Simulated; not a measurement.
# Na2MgP2O6, r2SCAN: a self-consistent calculation at fixed positions

Program: an electronic-structure code (development build), plane waves with its own PAW datasets. The cell is a known structure type with other elements put in, at an estimated volume. It was generated, and needn't be a real material.

## Input

Lengths are in Å, energies in eV and positions fractional. Keys for the starting density, mixing and convergence are left out.

```yaml
crystal:
  lattice:
    - [5.241478, 0.0, 0.0]
    - [-2.620739, 4.539255, 0.0]
    - [-2.620739, 1.513082, 5.800063]
  atoms:
    - { symbol: Na, position: [0.196, 0.804, 0.588] }
    - { symbol: Na, position: [0.804, 0.196, 0.412] }
    - { symbol: Mg, position: [0.0, 0.0, 0.0] }
    - { symbol: P, position: [0.41, 0.59, 0.23] }
    - { symbol: P, position: [0.59, 0.41, 0.77] }
    - { symbol: O, position: [0.703, 0.682, 0.23] }
    - { symbol: O, position: [0.318, 0.791, 0.23] }
    - { symbol: O, position: [0.209, 0.297, 0.23] }
    - { symbol: O, position: [0.297, 0.318, 0.77] }
    - { symbol: O, position: [0.682, 0.209, 0.77] }
    - { symbol: O, position: [0.791, 0.703, 0.77] }
kpoints:
  mp_grid: { grid: [4, 4, 3], shift: [0.0, 0.0, 0.0] }
magnetization:
  spin_polarized: false
scf:
  occupations: { method: gaussian, width: 0.0104 }
  lower_state_search: "off"
hamiltonian:
  pseudopotentials: { kind: paw }
  xc: r2scan
basis:
  ecutwfc: 500
```

## Result

- Free energy: -9834.8507 eV per cell, -894.0773 eV per atom (its zero depends on the PAW datasets)
- Energy extrapolated to zero smearing: -9834.8507 eV per cell
- Valence electrons: 74
- k-points at the start of the run: 26
- Spin: not polarised

Electrons near each atom are the smooth valence density's integral over a sphere (radii in Å: Na 1.40, Mg 1.40, P 1.39, O 0.95). The spheres may overlap, only waves up to 11 Å⁻¹ are summed, and the values aren't ionic charges.

| Atom | Electrons |
|---|---|
| Na 1 | 8.21 |
| Na 2 | 8.21 |
| Mg 3 | 9.11 |
| P 4 | 11.54 |
| P 5 | 11.54 |
| O 6 | 6.12 |
| O 7 | 6.12 |
| O 8 | 6.12 |
| O 9 | 6.12 |
| O 10 | 6.12 |
| O 11 | 6.12 |

Long-wave Fourier components of the smooth valence density, as its integral over the cell times exp(-iG·r), in electrons:

| h k l | d, Å | Re | Im |
|---|---|---|---|
| 0 0 1 | 5.800 | 0.16 | 0.00 |
| 0 1 0 | 4.392 | 3.34 | 0.00 |
| 1 0 0 | 4.392 | 3.34 | 0.00 |
| 1 -1 -1 | 4.392 | 3.34 | 0.00 |
| 0 1 1 | 4.024 | 7.64 | 0.00 |
| 1 0 -1 | 4.024 | 7.64 | 0.00 |
| 1 -1 0 | 4.024 | 7.65 | 0.00 |
| 1 0 1 | 3.141 | -1.05 | 0.00 |
| 1 -1 -2 | 3.141 | -1.05 | 0.00 |
| 0 1 -1 | 3.141 | -1.05 | 0.00 |
| 0 0 2 | 2.900 | -15.7 | 0.00 |
| 0 1 2 | 2.762 | 27.6 | 0.00 |
| 1 0 -2 | 2.762 | 27.6 | 0.00 |
| 1 -1 1 | 2.762 | 27.6 | 0.00 |

This state isn't known to be the ground state.
